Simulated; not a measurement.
# Sm2Cl4, LDA: a self-consistent calculation at fixed positions

Program: an electronic-structure code (development build), plane waves with its own PAW datasets. The cell is a known structure type with other elements put in, at an estimated volume. It was generated, and needn't be a real material.

## Input

Lengths are in Å, energies in eV and positions fractional. Keys for the starting density, mixing and convergence are left out.

```yaml
crystal:
  lattice:
    - [3.48342625, 3.48342625, 0.0]
    - [-3.48342625, 3.48342625, 0.0]
    - [0.0, 0.0, 6.96685249]
  atoms:
    - { symbol: Sm, position: [0.0, 0.0, 0.0], spin: 6.0 }
    - { symbol: Sm, position: [0.5, 0.5, 0.5], spin: 6.0 }
    - { symbol: Cl, position: [0.5, 0.0, 0.25] }
    - { symbol: Cl, position: [0.0, 0.5, 0.75] }
    - { symbol: Cl, position: [0.5, 0.0, 0.75] }
    - { symbol: Cl, position: [0.0, 0.5, 0.25] }
kpoints:
  mp_grid: { grid: [4, 4, 3], shift: [0.5, 0.5, 0.0] }
magnetization:
  spin_polarized: true
scf:
  occupations: { method: fermi_dirac, width: 0.0254 }
hamiltonian:
  pseudopotentials: { kind: paw }
  xc: lda
basis:
  ecutwfc: 420
```

## Result

- Free energy: -20286.7953 eV per cell, -3381.1326 eV per atom (its zero depends on the PAW datasets)
- Energy extrapolated to zero smearing: -20286.7559 eV per cell
- Valence electrons: 60
- k-points at the start of the run: 6
- Spin: collinear
- Total spin moment of the cell: about 12.0 μB

Electrons near each atom are the smooth valence density's integral over a sphere (radii in Å: Sm 1.40, Cl 1.28). The spheres may overlap, only waves up to 11 Å⁻¹ are summed, and the values aren't ionic charges. The spin moments are the program's own, from other spheres that don't overlap.

| Atom | Electrons | Spin moment, μB |
|---|---|---|
| Sm 1 | 13.73 | 5.84 |
| Sm 2 | 13.73 | 5.84 |
| Cl 3 | 6.21 | -0.01 |
| Cl 4 | 6.21 | -0.01 |
| Cl 5 | 6.21 | -0.01 |
| Cl 6 | 6.21 | -0.01 |

Long-wave Fourier components of the smooth valence density, as the integral over the cell of the density times exp(-iG·r), in electrons:

| h k l | d, Å | Re | Im |
|---|---|---|---|
| 1 0 1 | 4.022 | 22.0 | 0.00 |
| 1 0 -1 | 4.022 | 22.0 | 0.00 |
| 0 1 1 | 4.022 | 22.0 | 0.00 |
| 0 1 -1 | 4.022 | 22.0 | 0.00 |
| 1 -1 0 | 3.483 | 3.03 | 0.00 |
| 1 1 0 | 3.483 | 3.03 | 0.00 |
| 0 0 2 | 3.483 | 3.03 | 0.00 |
| 2 0 0 | 2.463 | 24.3 | 0.00 |
| 0 2 0 | 2.463 | 24.3 | 0.00 |
| 1 1 2 | 2.463 | 24.3 | 0.00 |
| 1 1 -2 | 2.463 | 24.3 | 0.00 |
| 1 -1 2 | 2.463 | 24.3 | 0.00 |
| 1 -1 -2 | 2.463 | 24.3 | 0.00 |
| 1 2 1 | 2.101 | 11.5 | 0.00 |

This state isn't known to be the ground state. An open f shell has many self-consistent states, and a run often ends in a higher one.
